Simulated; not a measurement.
# Ir12Hf4B16, RPBE: a self-consistent calculation at fixed positions

Program: an electronic-structure code (development build), plane waves with its own PAW datasets. The cell is a slab in vacuum. It was generated, and needn't be a real material.

## Input

Lengths are in Å, energies in eV and positions fractional. Keys for the starting density, mixing and convergence are left out.

```yaml
crystal:
  lattice:
    - [7.400859, 0.0, 0.0]
    - [3.608562, 6.427715, 0.0]
    - [0.0, 0.0, 23.26155703]
  atoms:
    - { symbol: Ir, position: [0.756604, 0.317433, 0.4460216] }
    - { symbol: Ir, position: [0.76338, 0.305489, 0.59367693] }
    - { symbol: Ir, position: [0.67275, 0.070879, 0.36835783] }
    - { symbol: Ir, position: [0.680556, 0.054163, 0.51988959] }
    - { symbol: Ir, position: [0.933332, 0.737064, 0.45005936] }
    - { symbol: Ir, position: [0.935764, 0.729429, 0.5986554] }
    - { symbol: Ir, position: [0.250016, 0.670195, 0.36976767] }
    - { symbol: Ir, position: [0.25457, 0.648497, 0.52373805] }
    - { symbol: Ir, position: [0.336498, 0.910852, 0.44816476] }
    - { symbol: Ir, position: [0.348842, 0.907053, 0.59259301] }
    - { symbol: Ir, position: [0.079025, 0.251243, 0.36540976] }
    - { symbol: Ir, position: [0.087222, 0.241422, 0.52149449] }
    - { symbol: Hf, position: [0.667688, 0.672671, 0.37080056] }
    - { symbol: Hf, position: [0.681795, 0.649162, 0.5219702] }
    - { symbol: Hf, position: [0.336684, 0.331922, 0.44300934] }
    - { symbol: Hf, position: [0.345532, 0.308358, 0.59711963] }
    - { symbol: B, position: [0.000209, 0.996409, 0.40503504] }
    - { symbol: B, position: [0.009534, 0.979474, 0.556352] }
    - { symbol: B, position: [0.012908, 0.978103, 0.48325518] }
    - { symbol: B, position: [0.011608, 0.965811, 0.63459024] }
    - { symbol: B, position: [0.958926, 0.424279, 0.44787999] }
    - { symbol: B, position: [0.96962, 0.400537, 0.59819533] }
    - { symbol: B, position: [0.569889, 0.381048, 0.37117093] }
    - { symbol: B, position: [0.569098, 0.377532, 0.51915628] }
    - { symbol: B, position: [0.608256, 0.945782, 0.44816805] }
    - { symbol: B, position: [0.614426, 0.930659, 0.59537565] }
    - { symbol: B, position: [0.042344, 0.557641, 0.36818911] }
    - { symbol: B, position: [0.049565, 0.54803, 0.52140149] }
    - { symbol: B, position: [0.434643, 0.594516, 0.44675327] }
    - { symbol: B, position: [0.452605, 0.579376, 0.594802] }
    - { symbol: B, position: [0.385744, 0.048411, 0.36759654] }
    - { symbol: B, position: [0.399363, 0.027737, 0.51983281] }
kpoints:
  mp_grid: { grid: [3, 3, 1], shift: [0.0, 0.0, 0.0] }
magnetization:
  spin_polarized: false
scf:
  occupations: { method: gaussian, width: 0.0147 }
  lower_state_search: "off"
hamiltonian:
  pseudopotentials: { kind: paw }
  xc: rpbe
efield:
  axis: 3
  dipole_correction: true
  amplitude: 0.285
basis:
  ecutwfc: 420
```

## Result

- Free energy: -208831.0311 eV per cell, -6525.9697 eV per atom (its zero depends on the PAW datasets)
- Energy extrapolated to zero smearing: -208831.0305 eV per cell
- Valence electrons: 356
- k-points at the start of the run: 5
- Spin: not polarised

Electrons near each atom are the smooth valence density's integral over a sphere (radii in Å: Ir 1.40, Hf 1.40, B 1.15). The spheres may overlap, only waves up to 11 Å⁻¹ are summed, and the values aren't ionic charges.

| Atom | Electrons |
|---|---|
| Ir 1 | 16.58 |
| Ir 2 | 16.32 |
| Ir 3 | 16.15 |
| Ir 4 | 16.62 |
| Ir 5 | 16.58 |
| Ir 6 | 16.21 |
| Ir 7 | 16.12 |
| Ir 8 | 16.67 |
| Ir 9 | 16.57 |
| Ir 10 | 16.35 |
| Ir 11 | 16.13 |
| Ir 12 | 16.67 |
| Hf 13 | 23.91 |
| Hf 14 | 24.27 |
| Hf 15 | 24.21 |
| Hf 16 | 23.96 |
| B 17 | 2.84 |
| B 18 | 3.19 |
| B 19 | 3.25 |
| B 20 | 2.51 |
| B 21 | 3.37 |
| B 22 | 3.10 |
| B 23 | 3.00 |
| B 24 | 3.35 |
| B 25 | 3.38 |
| B 26 | 3.12 |
| B 27 | 2.97 |
| B 28 | 3.57 |
| B 29 | 3.30 |
| B 30 | 2.99 |
| B 31 | 2.95 |
| B 32 | 3.59 |

Long-wave Fourier components of the smooth valence density, as its integral over the cell times exp(-iG·r), in electrons:

| h k l | d, Å | Re | Im |
|---|---|---|---|
| 0 0 1 | 23.262 | -303 | -29.7 |
| 0 0 2 | 11.631 | 173 | 33.2 |
| 0 0 3 | 7.754 | -35.4 | -7.27 |
| 1 0 0 | 6.453 | -18.9 | 0.77 |
| 0 1 0 | 6.428 | -19.3 | -0.43 |
| 1 1 0 | 6.374 | -25.1 | 2.11 |
| 1 0 1 | 6.218 | 23.7 | 3.52 |
| 1 0 -1 | 6.218 | 9.15 | -3.73 |
| 0 1 1 | 6.196 | 24.7 | 4.85 |
| 0 1 -1 | 6.196 | 9.38 | -3.20 |
| 1 1 1 | 6.147 | 13.5 | 0.95 |
| 1 1 -1 | 6.147 | 28.7 | -5.60 |
| 0 0 4 | 5.815 | -49.3 | -26.3 |
| 1 0 2 | 5.643 | -18.8 | -5.29 |

This state isn't known to be the ground state.
